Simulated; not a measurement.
# IrSi2Ru2, RPBE: a self-consistent calculation at fixed positions

Program: an electronic-structure code (development build), plane waves with its own PAW datasets. The cell is a known structure type with other elements put in, then strained and with its atoms displaced. It was generated, and needn't be a real material.

## Input

Lengths are in Å, energies in eV and positions fractional. Keys for the starting density, mixing and convergence are left out.

```yaml
crystal:
  lattice:
    - [0.004458, 3.769366, -0.003139]
    - [3.766776, 0.004458, -0.003474]
    - [1.889639, 1.890547, -4.369569]
  atoms:
    - { symbol: Ir, position: [0.025414, 0.021122, 0.987766] }
    - { symbol: Si, position: [0.382976, 0.331458, 0.274662] }
    - { symbol: Si, position: [0.630393, 0.620589, 0.729825] }
    - { symbol: Ru, position: [0.779122, 0.244408, 0.484486] }
    - { symbol: Ru, position: [0.236701, 0.747731, 0.494772] }
kpoints:
  mp_grid: { grid: [5, 5, 4], shift: [0.5, 0.0, 0.5] }
magnetization:
  spin_polarized: false
scf:
  occupations: { method: fermi_dirac }
  lower_state_search: "off"
hamiltonian:
  pseudopotentials: { kind: paw }
  xc: rpbe
basis:
  ecutwfc: 420
```

## Result

- Free energy: -24994.4712 eV per cell, -4998.8942 eV per atom (its zero depends on the PAW datasets)
- Energy extrapolated to zero smearing: -24994.4060 eV per cell
- Valence electrons: 57
- k-points at the start of the run: 50
- Spin: not polarised

Electrons near each atom are the smooth valence density's integral over a sphere (radii in Å: Ir 1.40, Si 1.40, Ru 1.40). The spheres may overlap, only waves up to 11 Å⁻¹ are summed, and the values aren't ionic charges.

| Atom | Electrons |
|---|---|
| Ir 1 | 15.84 |
| Si 2 | 5.61 |
| Si 3 | 5.15 |
| Ru 4 | 16.42 |
| Ru 5 | 16.44 |

Long-wave Fourier components of the smooth valence density, as its integral over the cell times exp(-iG·r), in electrons:

| h k l | d, Å | Re | Im |
|---|---|---|---|
| 0 0 1 | 4.366 | -12.6 | -0.63 |
| 1 0 1 | 3.463 | 7.17 | -0.86 |
| 0 1 1 | 3.461 | 8.16 | -1.02 |
| 1 0 0 | 3.459 | 11.8 | -1.86 |
| 0 1 0 | 3.456 | 9.52 | -1.79 |
| 1 1 1 | 2.668 | -7.20 | -2.42 |
| 1 -1 0 | 2.661 | -6.88 | 0.73 |
| 1 0 2 | 2.306 | 8.97 | -0.02 |
| 0 1 2 | 2.305 | 9.04 | 0.43 |
| 1 0 -1 | 2.302 | 5.36 | -1.46 |
| 0 1 -1 | 2.301 | 8.09 | -1.40 |
| 1 1 2 | 2.279 | 20.9 | 0.47 |
| 1 1 0 | 2.274 | 20.5 | -2.40 |
| 1 -1 -1 | 2.273 | 20.6 | -2.61 |

This state isn't known to be the ground state.
